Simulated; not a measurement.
# Cl4Bi2, a composed functional: a self-consistent calculation at fixed positions

Program: an electronic-structure code (development build), plane waves with its own PAW datasets. The cell is a slab in vacuum. It was generated, and needn't be a real material.

## Input

Lengths are in Å, energies in eV and positions fractional. Keys for the starting density, mixing and convergence are left out.

```yaml
crystal:
  lattice:
    - [3.791938, 0.0, 0.0]
    - [-0.082382, 12.353862, 0.0]
    - [0.0, 0.0, 19.78214732]
  atoms:
    - { symbol: Cl, position: [0.205079, 0.998711, 0.57031965] }
    - { symbol: Cl, position: [0.270277, 0.506851, 0.42968035] }
    - { symbol: Bi, position: [0.202737, 0.351838, 0.55459934] }
    - { symbol: Bi, position: [0.258363, 0.892375, 0.43647693] }
    - { symbol: Cl, position: [0.772745, 0.258897, 0.50471332] }
    - { symbol: Cl, position: [0.645262, 0.750337, 0.49264804] }
kpoints:
  mp_grid: { grid: [5, 2, 1], shift: [0.0, 0.0, 0.0] }
magnetization:
  spin_polarized: false
scf:
  occupations: { method: fermi_dirac }
  lower_state_search: "off"
hamiltonian:
  pseudopotentials: { kind: paw }
  xc: { exchange: pbe, correlation: lda }
efield:
  axis: 3
  dipole_correction: true
basis:
  ecutwfc: 420
```

## Result

- Free energy: -29381.1813 eV per cell, -4896.8636 eV per atom (its zero depends on the PAW datasets)
- Energy extrapolated to zero smearing: -29381.0741 eV per cell
- Valence electrons: 58
- k-points at the start of the run: 6
- Spin: not polarised

Electrons near each atom are the smooth valence density's integral over a sphere (radii in Å: Cl 1.28, Bi 1.40). The spheres may overlap, only waves up to 11 Å⁻¹ are summed, and the values aren't ionic charges.

| Atom | Electrons |
|---|---|
| Cl 1 | 6.06 |
| Cl 2 | 6.04 |
| Bi 3 | 12.84 |
| Bi 4 | 12.56 |
| Cl 5 | 6.37 |
| Cl 6 | 6.14 |

Long-wave Fourier components of the smooth valence density, as its integral over the cell times exp(-iG·r), in electrons:

| h k l | d, Å | Re | Im |
|---|---|---|---|
| 0 0 1 | 19.782 | -53.6 | -0.88 |
| 0 1 0 | 12.354 | 2.19 | -2.01 |
| 0 1 1 | 10.478 | 5.81 | 1.00 |
| 0 1 -1 | 10.478 | -9.42 | 3.08 |
| 0 0 2 | 9.891 | 41.9 | 1.37 |
| 0 1 2 | 7.721 | -12.8 | 0.06 |
| 0 1 -2 | 7.721 | 14.4 | -4.26 |
| 0 0 3 | 6.594 | -26.2 | -1.27 |
| 0 2 0 | 6.177 | -0.44 | 24.1 |
| 0 2 1 | 5.896 | 2.04 | -24.3 |
| 0 2 -1 | 5.896 | 1.15 | -20.0 |
| 0 1 3 | 5.817 | 17.5 | -1.24 |
| 0 1 -3 | 5.817 | -16.3 | 5.43 |
| 0 2 2 | 5.239 | -5.27 | 20.6 |

This state isn't known to be the ground state.
